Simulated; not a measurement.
# C4Ca2, ωPBEh: a self-consistent calculation at fixed positions

Program: an electronic-structure code (development build), plane waves with its own PAW datasets. The cell is a known structure type with other elements put in, at an estimated volume. It was generated, and needn't be a real material.

## Input

Lengths are in Å, energies in eV and positions fractional. Keys for the starting density, mixing and convergence are left out.

```yaml
crystal:
  lattice:
    - [3.41845, 2.167905, 0.0]
    - [3.41845, -2.167905, 0.0]
    - [2.207313, 0.0, -7.121885]
  atoms:
    - { symbol: C, position: [0.443, 0.113, 0.939] }
    - { symbol: C, position: [0.887, 0.557, 0.561] }
    - { symbol: C, position: [0.557, 0.887, 0.061] }
    - { symbol: C, position: [0.113, 0.443, 0.439] }
    - { symbol: Ca, position: [0.1833, 0.8167, 0.75] }
    - { symbol: Ca, position: [0.8167, 0.1833, 0.25] }
kpoints:
  mp_grid: { grid: [3, 3, 2], shift: [0, 0, 0] }
magnetization:
  spin_polarized: false
scf:
  occupations: { method: fermi_dirac }
hamiltonian:
  pseudopotentials: { kind: paw }
  xc: wpbeh
basis:
  ecutwfc: 420
```

## Result

The hybrid ran on the mesh above. Its free energy and density were then corrected to a 5×5×3 mesh, by adding the change that a PBE run showed between the two meshes.

- Free energy: -4640.1836 eV per cell, -773.3639 eV per atom (its zero depends on the PAW datasets)
- Valence electrons: 36
- k-points at the start of the run: 8
- Spin: not polarised

Electrons near each atom are the smooth valence density's integral over a sphere (radii in Å: C 1.06, Ca 1.40). The spheres may overlap, only waves up to 11 Å⁻¹ are summed, and the values aren't ionic charges.

| Atom | Electrons |
|---|---|
| C 1 | 4.52 |
| C 2 | 4.52 |
| C 3 | 4.52 |
| C 4 | 4.52 |
| Ca 5 | 8.30 |
| Ca 6 | 8.30 |

Long-wave Fourier components of the smooth valence density, as its integral over the cell times exp(-iG·r), in electrons:

| h k l | d, Å | Re | Im |
|---|---|---|---|
| 0 1 0 | 3.612 | 4.03 | 0.00 |
| 1 0 0 | 3.612 | 4.03 | 0.00 |
| 0 0 2 | 3.561 | -4.74 | 0.00 |
| 0 1 1 | 3.458 | -2.05 | 0.00 |
| 1 0 1 | 3.458 | 2.05 | 0.00 |
| 1 1 0 | 3.265 | 1.91 | 0.00 |
| 0 1 -1 | 3.028 | 17.4 | 0.00 |
| 1 0 -1 | 3.028 | -17.4 | 0.00 |
| 1 1 2 | 2.866 | -19.2 | 0.00 |
| 0 1 2 | 2.773 | -1.54 | 0.00 |
| 1 0 2 | 2.773 | -1.54 | 0.00 |
| 0 1 -2 | 2.351 | -6.49 | 0.00 |
| 1 0 -2 | 2.351 | -6.49 | 0.00 |
| 1 -1 0 | 2.168 | -8.07 | 0.00 |

This state isn't known to be the ground state.
